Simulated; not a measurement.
# Rh2IrGe2, PBE: a self-consistent calculation at fixed positions

Program: an electronic-structure code (development build), plane waves with its own PAW datasets. The cell is a known structure type with other elements put in, at an estimated volume. It was generated, and needn't be a real material.

## Input

Lengths are in Å, energies in eV and positions fractional. Keys for the starting density, mixing and convergence are left out.

```yaml
crystal:
  lattice:
    - [0.0, 4.015864, 0.0]
    - [4.015864, 0.0, 0.0]
    - [2.007932, 2.007932, -4.720501]
  atoms:
    - { symbol: Rh, position: [0.75, 0.25, 0.5] }
    - { symbol: Rh, position: [0.25, 0.75, 0.5] }
    - { symbol: Ir, position: [0.0, 0.0, 0.0] }
    - { symbol: Ge, position: [0.375, 0.375, 0.25] }
    - { symbol: Ge, position: [0.625, 0.625, 0.75] }
kpoints:
  mp_grid: { grid: [5, 5, 4], shift: [0.0, 0.0, 0.0] }
magnetization:
  spin_polarized: false
scf:
  occupations: { method: fermi_dirac }
  lower_state_search: "off"
hamiltonian:
  pseudopotentials: { kind: paw }
  xc: pbe
basis:
  ecutwfc: 420
```

## Result

- Free energy: -33330.1400 eV per cell, -6666.0280 eV per atom (its zero depends on the PAW datasets)
- Energy extrapolated to zero smearing: -33330.0550 eV per cell
- Valence electrons: 79
- k-points at the start of the run: 33
- Spin: not polarised

Electrons near each atom are the smooth valence density's integral over a sphere (radii in Å: Rh 1.40, Ir 1.40, Ge 1.40). The spheres may overlap, only waves up to 11 Å⁻¹ are summed, and the values aren't ionic charges.

| Atom | Electrons |
|---|---|
| Rh 1 | 16.64 |
| Rh 2 | 16.64 |
| Ir 3 | 15.61 |
| Ge 4 | 13.67 |
| Ge 5 | 13.67 |

Long-wave Fourier components of the smooth valence density, as its integral over the cell times exp(-iG·r), in electrons:

| h k l | d, Å | Re | Im |
|---|---|---|---|
| 0 0 1 | 4.721 | -14.3 | 0.00 |
| 0 1 0 | 3.695 | -3.33 | 0.00 |
| 0 1 1 | 3.695 | -3.33 | 0.00 |
| 1 0 0 | 3.695 | -3.33 | 0.00 |
| 1 0 1 | 3.695 | -3.33 | 0.00 |
| 1 1 1 | 2.840 | 7.61 | 0.00 |
| 1 -1 0 | 2.840 | 7.61 | 0.00 |
| 0 1 2 | 2.477 | 20.1 | 0.00 |
| 0 1 -1 | 2.477 | 20.1 | 0.00 |
| 1 0 2 | 2.477 | 20.1 | 0.00 |
| 1 0 -1 | 2.477 | 20.1 | 0.00 |
| 1 1 0 | 2.433 | 25.1 | 0.00 |
| 1 1 2 | 2.433 | 25.1 | 0.00 |
| 1 -1 1 | 2.433 | 25.1 | 0.00 |

This state isn't known to be the ground state.
